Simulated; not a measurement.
# F3RbCa, PBE: a self-consistent calculation at fixed positions

Program: an electronic-structure code (development build), plane waves with its own PAW datasets. The cell is a crystal's, with a point defect. It was generated, and needn't be a real material.

## Input

Lengths are in Å, energies in eV and positions fractional. Keys for the starting density, mixing and convergence are left out.

```yaml
crystal:
  lattice:
    - [4.385938, 0.050495, 0.027536]
    - [0.050495, 4.373329, 0.000318]
    - [0.027536, 0.000318, 4.435659]
  atoms:
    - { symbol: F, position: [0.98274, 0.500945, 0.499301] }
    - { symbol: F, position: [0.471125, 0.001779, 0.470168] }
    - { symbol: F, position: [0.575919, 0.502942, 0.030896] }
    - { symbol: Rb, position: [0.017993, 0.008646, 0.01238] }
    - { symbol: Ca, position: [0.538349, 0.524333, 0.54043] }
kpoints:
  mp_grid: { grid: [4, 4, 4], shift: [0.5, 0.5, 0.5] }
magnetization:
  spin_polarized: false
scf:
  occupations: { method: gaussian, width: 0.1746 }
  lower_state_search: "off"
hamiltonian:
  pseudopotentials: { kind: paw }
  xc: pbe
basis:
  ecutwfc: 420
```

## Result

- Free energy: -7517.6754 eV per cell, -1503.5351 eV per atom (its zero depends on the PAW datasets)
- Energy extrapolated to zero smearing: -7517.6754 eV per cell
- Valence electrons: 40
- k-points at the start of the run: 32
- Spin: not polarised

Electrons near each atom are the smooth valence density's integral over a sphere (radii in Å: F 0.96, Rb 1.40, Ca 1.40). The spheres may overlap, only waves up to 11 Å⁻¹ are summed, and the values aren't ionic charges.

| Atom | Electrons |
|---|---|
| F 1 | 6.75 |
| F 2 | 6.72 |
| F 3 | 6.72 |
| Rb 4 | 7.46 |
| Ca 5 | 8.93 |

Long-wave Fourier components of the smooth valence density, as the integral over the cell of the density times exp(-iG·r), in electrons:

| h k l | d, Å | Re | Im |
|---|---|---|---|
| 0 0 1 | 4.435 | -7.46 | -1.13 |
| 1 0 0 | 4.385 | -6.71 | 3.54 |
| 0 1 0 | 4.372 | -7.58 | 0.86 |
| 1 0 1 | 3.138 | 4.72 | 1.34 |
| 1 1 0 | 3.132 | 3.52 | -7.27 |
| 0 1 -1 | 3.114 | 4.72 | 0.77 |
| 0 1 1 | 3.114 | 4.26 | -2.71 |
| 1 0 -1 | 3.099 | 4.78 | 0.89 |
| 1 -1 0 | 3.061 | 3.98 | -4.99 |
| 1 1 1 | 2.570 | 12.9 | 1.30 |
| 1 1 -1 | 2.548 | 13.2 | -0.71 |
| 1 -1 1 | 2.530 | 12.2 | 0.61 |
| 1 -1 -1 | 2.509 | 13.1 | -1.49 |
| 0 0 2 | 2.218 | 18.8 | -2.46 |

This state isn't known to be the ground state.
